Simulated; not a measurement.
# Ir2Tm4Bi4, a composed functional: a self-consistent calculation at fixed positions

Program: an electronic-structure code (development build), plane waves with its own PAW datasets. The cell is a known structure type with other elements put in, then strained and with its atoms displaced. It was generated, and needn't be a real material.

## Input

Lengths are in Å, energies in eV and positions fractional. Keys for the starting density, mixing and convergence are left out.

```yaml
crystal:
  lattice:
    - [4.443527, 0.073401, 0.054782]
    - [-2.158196, 3.829194, 0.003378]
    - [0.184333, 0.119548, 14.597035]
  atoms:
    - { symbol: Ir, position: [0.974599, 0.025504, 0.244094] }
    - { symbol: Ir, position: [0.0012, 0.016555, 0.757372] }
    - { symbol: Tm, position: [0.366177, 0.663991, 0.620171] }
    - { symbol: Tm, position: [0.618572, 0.296685, 0.10046] }
    - { symbol: Tm, position: [0.332893, 0.617152, 0.879862] }
    - { symbol: Tm, position: [0.68913, 0.317327, 0.397683] }
    - { symbol: Bi, position: [0.983991, 0.994458, 0.992977] }
    - { symbol: Bi, position: [0.038689, 0.016324, 0.502883] }
    - { symbol: Bi, position: [0.355687, 0.7139, 0.253835] }
    - { symbol: Bi, position: [0.629363, 0.321253, 0.760046] }
kpoints:
  mp_grid: { grid: [5, 5, 2], shift: [0.0, 0.0, 0.0] }
magnetization:
  spin_polarized: false
scf:
  occupations: { method: fermi_dirac, width: 0.0577 }
  lower_state_search: "off"
hamiltonian:
  pseudopotentials: { kind: paw }
  xc: { exchange: slater, correlation: lyp }
basis:
  ecutwfc: 420
```

## Result

- Free energy: -121376.4143 eV per cell, -12137.6414 eV per atom (its zero depends on the PAW datasets)
- Energy extrapolated to zero smearing: -121376.0746 eV per cell
- Valence electrons: 186
- k-points at the start of the run: 26
- Spin: not polarised

Electrons near each atom are the smooth valence density's integral over a sphere (radii in Å: Ir 1.40, Tm 1.40, Bi 1.40). The spheres may overlap, only waves up to 11 Å⁻¹ are summed, and the values aren't ionic charges.

| Atom | Electrons |
|---|---|
| Ir 1 | 16.09 |
| Ir 2 | 16.15 |
| Tm 3 | 20.89 |
| Tm 4 | 20.91 |
| Tm 5 | 21.02 |
| Tm 6 | 20.92 |
| Bi 7 | 13.10 |
| Bi 8 | 13.12 |
| Bi 9 | 13.22 |
| Bi 10 | 13.31 |

Long-wave Fourier components of the smooth valence density, as its integral over the cell times exp(-iG·r), in electrons:

| h k l | d, Å | Re | Im |
|---|---|---|---|
| 0 0 1 | 14.592 | 2.10 | 4.95 |
| 0 0 2 | 7.296 | -15.7 | 3.44 |
| 0 0 3 | 4.864 | -4.24 | -4.35 |
| 1 0 0 | 3.906 | -9.44 | -0.29 |
| 0 1 0 | 3.864 | 2.79 | -9.32 |
| 1 0 1 | 3.801 | 21.7 | -3.45 |
| 1 -1 0 | 3.797 | 4.50 | 8.32 |
| 0 1 1 | 3.750 | -21.0 | -11.9 |
| 1 0 -1 | 3.745 | -25.8 | 1.45 |
| 0 1 -1 | 3.721 | 20.1 | 6.44 |
| 1 -1 1 | 3.687 | -15.6 | 8.55 |
| 1 -1 -1 | 3.663 | 26.6 | -10.3 |
| 0 0 4 | 3.648 | -2.55 | -3.38 |
| 1 0 2 | 3.486 | -2.10 | 12.2 |

This state isn't known to be the ground state.
